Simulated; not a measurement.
# S8Pd4Pr4, PBE: a self-consistent calculation at fixed positions

Program: an electronic-structure code (development build), plane waves with its own PAW datasets. The cell is a known structure type with other elements put in, then strained and with its atoms displaced. It was generated, and needn't be a real material.

## Input

Lengths are in Å, energies in eV and positions fractional. Keys for the starting density, mixing and convergence are left out.

```yaml
crystal:
  lattice:
    - [6.707905, 0.037067, -0.003428]
    - [0.041142, 7.441943, -0.000807]
    - [-0.915757, -0.005805, 7.021025]
  atoms:
    - { symbol: S, position: [0.074749, 0.391127, 0.257786] }
    - { symbol: S, position: [0.901612, 0.891075, 0.196946] }
    - { symbol: S, position: [0.900618, 0.617056, 0.722958] }
    - { symbol: S, position: [0.095857, 0.110381, 0.788492] }
    - { symbol: S, position: [0.58499, 0.295182, 0.992703] }
    - { symbol: S, position: [0.422706, 0.779548, 0.521009] }
    - { symbol: S, position: [0.420118, 0.731774, 0.011727] }
    - { symbol: S, position: [0.59403, 0.243951, 0.490494] }
    - { symbol: Pd, position: [0.073733, 0.66423, 0.042784] }
    - { symbol: Pd, position: [0.918753, 0.170572, 0.432503] }
    - { symbol: Pd, position: [0.923997, 0.357999, 0.971341] }
    - { symbol: Pd, position: [0.082021, 0.836958, 0.54736] }
    - { symbol: Pr, position: [0.306609, 0.050708, 0.197468] }
    - { symbol: Pr, position: [0.694611, 0.539968, 0.316198] }
    - { symbol: Pr, position: [0.6969, 0.953012, 0.790673] }
    - { symbol: Pr, position: [0.307182, 0.450465, 0.678544] }
kpoints:
  mp_grid: { grid: [3, 3, 3], shift: [0.5, 0.5, 0.0] }
magnetization:
  spin_polarized: false
scf:
  occupations: { method: fermi_dirac }
  lower_state_search: "off"
hamiltonian:
  pseudopotentials: { kind: paw }
  xc: pbe
basis:
  ecutwfc: 420
```

## Result

- Free energy: -62864.3941 eV per cell, -3929.0246 eV per atom (its zero depends on the PAW datasets)
- Energy extrapolated to zero smearing: -62863.5425 eV per cell
- Valence electrons: 172
- k-points at the start of the run: 14
- Spin: not polarised

Electrons near each atom are the smooth valence density's integral over a sphere (radii in Å: S 1.32, Pd 1.40, Pr 1.40). The spheres may overlap, only waves up to 11 Å⁻¹ are summed, and the values aren't ionic charges.

| Atom | Electrons |
|---|---|
| S 1 | 5.61 |
| S 2 | 5.33 |
| S 3 | 5.37 |
| S 4 | 5.27 |
| S 5 | 5.37 |
| S 6 | 5.42 |
| S 7 | 5.33 |
| S 8 | 5.47 |
| Pd 9 | 17.43 |
| Pd 10 | 17.35 |
| Pd 11 | 17.56 |
| Pd 12 | 17.29 |
| Pr 13 | 10.30 |
| Pr 14 | 10.37 |
| Pr 15 | 10.32 |
| Pr 16 | 10.31 |

Long-wave Fourier components of the smooth valence density, as its integral over the cell times exp(-iG·r), in electrons:

| h k l | d, Å | Re | Im |
|---|---|---|---|
| 0 1 0 | 7.442 | -3.28 | 0.35 |
| 0 0 1 | 7.021 | 0.38 | -3.00 |
| 1 0 0 | 6.651 | 42.5 | 1.62 |
| 1 0 -1 | 5.175 | 1.83 | 3.14 |
| 0 1 -1 | 5.107 | -13.7 | 0.29 |
| 0 1 1 | 5.106 | -23.9 | 1.43 |
| 1 1 0 | 4.986 | 15.5 | -1.72 |
| 1 -1 0 | 4.932 | -18.3 | -2.95 |
| 1 0 1 | 4.543 | 5.22 | -3.08 |
| 1 1 -1 | 4.266 | -7.17 | 1.52 |
| 1 -1 -1 | 4.232 | -10.4 | -3.51 |
| 1 1 1 | 3.890 | -43.6 | -1.86 |
| 1 -1 1 | 3.865 | -35.4 | 0.83 |
| 0 2 0 | 3.721 | -9.77 | 4.51 |

This state isn't known to be the ground state.
